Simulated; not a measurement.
# Cd4Pd4Eu4, PBE: a self-consistent calculation at fixed positions

Program: an electronic-structure code (development build), plane waves with its own PAW datasets. The cell is strained, with displaced atoms. It was generated, and needn't be a real material.

## Input

Lengths are in Å, energies in eV and positions fractional. Keys for the starting density, mixing and convergence are left out.

```yaml
crystal:
  lattice:
    - [7.234022, -0.084028, -0.051437]
    - [-0.049545, 4.283415, 0.01046]
    - [-0.059561, 0.020543, 8.719175]
  atoms:
    - { symbol: Cd, position: [0.131268, 0.2751, 0.078871] }
    - { symbol: Cd, position: [0.319988, 0.712604, 0.560532] }
    - { symbol: Cd, position: [0.60749, 0.233454, 0.457105] }
    - { symbol: Cd, position: [0.865567, 0.715284, 0.959389] }
    - { symbol: Pd, position: [0.234626, 0.241802, 0.366424] }
    - { symbol: Pd, position: [0.235908, 0.764133, 0.849605] }
    - { symbol: Pd, position: [0.774801, 0.243659, 0.137778] }
    - { symbol: Pd, position: [0.709971, 0.727303, 0.639674] }
    - { symbol: Eu, position: [0.061057, 0.263429, 0.663051] }
    - { symbol: Eu, position: [0.455, 0.708882, 0.208248] }
    - { symbol: Eu, position: [0.549578, 0.199259, 0.82779] }
    - { symbol: Eu, position: [0.984045, 0.808287, 0.302574] }
kpoints:
  mp_grid: { grid: [3, 4, 2], shift: [0.0, 0.5, 0.5] }
magnetization:
  spin_polarized: false
scf:
  occupations: { method: fermi_dirac }
  lower_state_search: "off"
hamiltonian:
  pseudopotentials: { kind: paw }
  xc: pbe
basis:
  ecutwfc: 420
```

## Result

- Free energy: -95954.5861 eV per cell, -7996.2155 eV per atom (its zero depends on the PAW datasets)
- Energy extrapolated to zero smearing: -95952.8511 eV per cell
- Valence electrons: 220
- k-points at the start of the run: 12
- Spin: not polarised

Electrons near each atom are the smooth valence density's integral over a sphere (radii in Å: Cd 1.40, Pd 1.40, Eu 1.40). The spheres may overlap, only waves up to 11 Å⁻¹ are summed, and the values aren't ionic charges.

| Atom | Electrons |
|---|---|
| Cd 1 | 18.94 |
| Cd 2 | 19.00 |
| Cd 3 | 18.84 |
| Cd 4 | 18.87 |
| Pd 5 | 17.52 |
| Pd 6 | 17.31 |
| Pd 7 | 17.37 |
| Pd 8 | 17.26 |
| Eu 9 | 14.80 |
| Eu 10 | 14.75 |
| Eu 11 | 14.75 |
| Eu 12 | 14.88 |

Long-wave Fourier components of the smooth valence density, as its integral over the cell times exp(-iG·r), in electrons:

| h k l | d, Å | Re | Im |
|---|---|---|---|
| 0 0 1 | 8.719 | -3.91 | -3.70 |
| 1 0 0 | 7.232 | 4.21 | -9.23 |
| 1 0 -1 | 5.605 | 26.2 | 18.1 |
| 1 0 1 | 5.529 | 23.7 | 2.80 |
| 0 0 2 | 4.359 | 4.30 | -8.29 |
| 0 1 0 | 4.282 | -3.49 | -1.22 |
| 0 1 1 | 3.851 | -24.0 | 0.23 |
| 0 1 -1 | 3.837 | 20.7 | 3.46 |
| 1 0 -2 | 3.756 | -12.8 | 12.7 |
| 1 -1 0 | 3.723 | -2.42 | 3.51 |
| 1 0 2 | 3.711 | 14.8 | -2.61 |
| 1 1 0 | 3.648 | 1.87 | 2.41 |
| 2 0 0 | 3.616 | -22.3 | -16.5 |
| 1 -1 -1 | 3.438 | -7.31 | 6.87 |

This state isn't known to be the ground state.
